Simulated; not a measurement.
# Se6P2Hg2, LC-ωPBE: a self-consistent calculation at fixed positions

Program: an electronic-structure code (development build), plane waves with its own PAW datasets. The cell is a known structure type with other elements put in, at an estimated volume. It was generated, and needn't be a real material.

## Input

Lengths are in Å, energies in eV and positions fractional. Keys for the starting density, mixing and convergence are left out.

```yaml
crystal:
  lattice:
    - [6.609808, 0.0, 0.0]
    - [-3.224776, 5.78189, 0.0]
    - [-2.03739, -2.069466, 6.95161]
  atoms:
    - { symbol: Se, position: [0.0761, 0.3345, 0.1901] }
    - { symbol: Se, position: [0.9239, 0.6655, 0.8099] }
    - { symbol: Se, position: [0.2883, 0.2543, 0.7368] }
    - { symbol: Se, position: [0.7117, 0.7457, 0.2632] }
    - { symbol: Se, position: [0.5024, 0.1401, 0.2804] }
    - { symbol: Se, position: [0.4976, 0.8599, 0.7196] }
    - { symbol: P, position: [0.4546, 0.4375, 0.3312] }
    - { symbol: P, position: [0.5454, 0.5625, 0.6688] }
    - { symbol: Hg, position: [0.8822, 0.2511, 0.661] }
    - { symbol: Hg, position: [0.1178, 0.7489, 0.339] }
kpoints:
  mp_grid: { grid: [2, 2, 2], shift: [0, 0, 0] }
magnetization:
  spin_polarized: false
scf:
  occupations: { method: fermi_dirac }
hamiltonian:
  pseudopotentials: { kind: paw }
  xc: lc_wpbe
basis:
  ecutwfc: 420
```

## Result

The hybrid ran on the mesh above. Its free energy and density were then corrected to a 4×3×3 mesh, by adding the change that a PBE run showed between the two meshes.

- Free energy: -61939.4670 eV per cell, -6193.9467 eV per atom (its zero depends on the PAW datasets)
- Valence electrons: 146
- k-points at the start of the run: 8
- Spin: not polarised

Electrons near each atom are the smooth valence density's integral over a sphere (radii in Å: Se 1.40, P 1.39, Hg 1.40). The spheres may overlap, only waves up to 11 Å⁻¹ are summed, and the values aren't ionic charges.

| Atom | Electrons |
|---|---|
| Se 1 | 15.12 |
| Se 2 | 15.12 |
| Se 3 | 15.14 |
| Se 4 | 15.14 |
| Se 5 | 15.12 |
| Se 6 | 15.12 |
| P 7 | 5.14 |
| P 8 | 5.14 |
| Hg 9 | 18.43 |
| Hg 10 | 18.43 |

Long-wave Fourier components of the smooth valence density, as the integral over the cell of the density times exp(-iG·r), in electrons:

| h k l | d, Å | Re | Im |
|---|---|---|---|
| 0 0 1 | 6.952 | -20.2 | 0.00 |
| 1 -1 0 | 5.674 | -8.30 | 0.00 |
| 0 1 0 | 5.542 | -3.94 | 0.00 |
| 1 0 0 | 5.358 | 8.55 | 0.00 |
| 1 0 -1 | 5.304 | 10.4 | 0.00 |
| 0 1 -1 | 5.100 | -15.8 | 0.00 |
| 1 -1 -1 | 4.633 | 19.2 | 0.00 |
| 1 -1 1 | 4.191 | -0.51 | 0.00 |
| 0 1 1 | 3.833 | 3.86 | 0.00 |
| 1 0 1 | 3.639 | -0.14 | 0.00 |
| 1 0 -2 | 3.589 | -1.22 | 0.00 |
| 0 0 2 | 3.476 | -76.6 | 0.00 |
| 0 1 -2 | 3.416 | 31.7 | 0.00 |
| 1 1 -1 | 3.340 | -33.1 | 0.00 |

This state isn't known to be the ground state.
